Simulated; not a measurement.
# F8Cu2K4, PBE: a self-consistent calculation at fixed positions

Program: an electronic-structure code (development build), plane waves with its own PAW datasets. The cell is strained, with displaced atoms. It was generated, and needn't be a real material.

## Input

Lengths are in Å, energies in eV and positions fractional. Keys for the starting density, mixing and convergence are left out.

```yaml
crystal:
  lattice:
    - [-5.943783, 0.009777, -0.003755]
    - [0.009777, -5.930956, -0.007901]
    - [2.97594, 0.003631, 6.410685]
  atoms:
    - { symbol: F, position: [0.782556, 0.771944, 0.002457] }
    - { symbol: F, position: [0.230444, 0.259979, 0.991984] }
    - { symbol: F, position: [0.266125, 0.72934, 0.015237] }
    - { symbol: F, position: [0.732774, 0.247575, 0.009654] }
    - { symbol: Cu, position: [0.006883, 0.998534, 0.008223] }
    - { symbol: Cu, position: [0.491333, 0.504853, 0.004672] }
    - { symbol: F, position: [0.128196, 0.985242, 0.309925] }
    - { symbol: F, position: [0.336261, 0.519976, 0.678952] }
    - { symbol: F, position: [0.842979, 0.991189, 0.689711] }
    - { symbol: F, position: [0.659695, 0.48258, 0.299396] }
    - { symbol: K, position: [0.366377, 0.005456, 0.720959] }
    - { symbol: K, position: [0.130596, 0.4995, 0.283458] }
    - { symbol: K, position: [0.632109, 0.986293, 0.273189] }
    - { symbol: K, position: [0.861293, 0.496492, 0.719229] }
kpoints:
  mp_grid: { grid: [4, 3, 3], shift: [0.5, 0.5, 0.0] }
magnetization:
  spin_polarized: false
scf:
  occupations: { method: fermi_dirac, width: 0.0129 }
  lower_state_search: "off"
hamiltonian:
  pseudopotentials: { kind: paw }
  xc: pbe
basis:
  ecutwfc: 420
```

## Result

- Free energy: -25877.3589 eV per cell, -1848.3828 eV per atom (its zero depends on the PAW datasets)
- Energy extrapolated to zero smearing: -25877.3568 eV per cell
- Valence electrons: 130
- k-points at the start of the run: 18
- Spin: not polarised

Electrons near each atom are the smooth valence density's integral over a sphere (radii in Å: F 0.96, Cu 1.40, K 1.40). The spheres may overlap, only waves up to 11 Å⁻¹ are summed, and the values aren't ionic charges.

| Atom | Electrons |
|---|---|
| F 1 | 6.70 |
| F 2 | 6.70 |
| F 3 | 6.70 |
| F 4 | 6.68 |
| Cu 5 | 18.78 |
| Cu 6 | 18.76 |
| F 7 | 6.68 |
| F 8 | 6.66 |
| F 9 | 6.66 |
| F 10 | 6.69 |
| K 11 | 7.81 |
| K 12 | 7.83 |
| K 13 | 7.83 |
| K 14 | 7.81 |

Long-wave Fourier components of the smooth valence density, as its integral over the cell times exp(-iG·r), in electrons:

| h k l | d, Å | Re | Im |
|---|---|---|---|
| 0 0 1 | 6.409 | 46.5 | -2.59 |
| 0 1 0 | 5.931 | -0.24 | 1.88 |
| 1 0 -1 | 5.395 | -1.03 | 0.00 |
| 1 0 0 | 5.390 | 1.94 | -0.88 |
| 0 1 -1 | 4.359 | -0.18 | 0.04 |
| 0 1 1 | 4.347 | 0.59 | 0.00 |
| 1 -1 0 | 3.997 | 28.5 | 2.42 |
| 1 -1 -1 | 3.994 | 31.0 | 2.04 |
| 1 1 -1 | 3.987 | 29.3 | 5.07 |
| 1 1 0 | 3.981 | 30.7 | 3.25 |
| 1 0 -2 | 3.471 | -0.24 | -4.22 |
| 1 0 1 | 3.467 | 0.83 | -1.80 |
| 0 0 2 | 3.204 | 15.4 | -5.15 |
| 1 -1 1 | 2.999 | 24.7 | 0.58 |

This state isn't known to be the ground state.
